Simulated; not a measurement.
# Er2Ag2K2O6, PBE: a self-consistent calculation at fixed positions

Program: an electronic-structure code (development build), plane waves with its own PAW datasets. The cell is a known structure type with other elements put in, at an estimated volume. It was generated, and needn't be a real material.

## Input

Lengths are in Å, energies in eV and positions fractional. Keys for the starting density, mixing and convergence are left out.

```yaml
crystal:
  lattice:
    - [0.0, 3.934375, 0.0]
    - [6.561215, -1.967188, 0.0]
    - [1.863572, 0.0, -7.111613]
  atoms:
    - { symbol: Er, position: [0.65042, 0.30084, 0.92179] }
    - { symbol: Er, position: [0.34958, 0.69916, 0.07821] }
    - { symbol: Ag, position: [0.00683, 0.01366, 0.22095] }
    - { symbol: Ag, position: [0.99317, 0.98634, 0.77905] }
    - { symbol: K, position: [0.35682, 0.71364, 0.5643] }
    - { symbol: K, position: [0.64318, 0.28636, 0.4357] }
    - { symbol: O, position: [0.8305, 0.661, 0.8701] }
    - { symbol: O, position: [0.1695, 0.339, 0.1299] }
    - { symbol: O, position: [0.4943, 0.9886, 0.804] }
    - { symbol: O, position: [0.5057, 0.0114, 0.196] }
    - { symbol: O, position: [0.1525, 0.305, 0.7239] }
    - { symbol: O, position: [0.8475, 0.695, 0.2761] }
kpoints:
  mp_grid: { grid: [5, 3, 3], shift: [0.5, 0.0, 0.0] }
magnetization:
  spin_polarized: false
scf:
  occupations: { method: fermi_dirac }
  lower_state_search: "off"
hamiltonian:
  pseudopotentials: { kind: paw }
  xc: pbe
basis:
  ecutwfc: 420
```

## Result

- Free energy: -45837.6623 eV per cell, -3819.8052 eV per atom (its zero depends on the PAW datasets)
- Energy extrapolated to zero smearing: -45837.0398 eV per cell
- Valence electrons: 136
- k-points at the start of the run: 23
- Spin: not polarised

Electrons near each atom are the smooth valence density's integral over a sphere (radii in Å: Er 1.40, Ag 1.40, K 1.40, O 0.95). The spheres may overlap, only waves up to 11 Å⁻¹ are summed, and the values aren't ionic charges.

| Atom | Electrons |
|---|---|
| Er 1 | 19.96 |
| Er 2 | 19.96 |
| Ag 3 | 18.63 |
| Ag 4 | 18.63 |
| K 5 | 7.89 |
| K 6 | 7.89 |
| O 7 | 5.62 |
| O 8 | 5.62 |
| O 9 | 5.72 |
| O 10 | 5.72 |
| O 11 | 5.61 |
| O 12 | 5.61 |

Long-wave Fourier components of the smooth valence density, as its integral over the cell times exp(-iG·r), in electrons:

| h k l | d, Å | Re | Im |
|---|---|---|---|
| 0 0 1 | 7.112 | 37.0 | 0.00 |
| 0 1 0 | 6.347 | 19.6 | 0.00 |
| 0 1 1 | 5.475 | 10.1 | 0.00 |
| 0 1 -1 | 4.232 | -11.8 | 0.00 |
| 1 -1 0 | 3.758 | 2.57 | 0.00 |
| 1 0 0 | 3.758 | 2.57 | 0.00 |
| 0 0 2 | 3.556 | -18.1 | 0.00 |
| 0 1 2 | 3.504 | -16.7 | 0.00 |
| 1 0 1 | 3.431 | -13.4 | 0.00 |
| 1 -1 -1 | 3.431 | -13.4 | 0.00 |
| 1 -1 1 | 3.224 | 1.78 | 0.00 |
| 1 0 -1 | 3.224 | 1.78 | 0.00 |
| 0 2 1 | 3.217 | -18.5 | 0.00 |
| 0 2 0 | 3.174 | -10.2 | 0.00 |

This state isn't known to be the ground state.
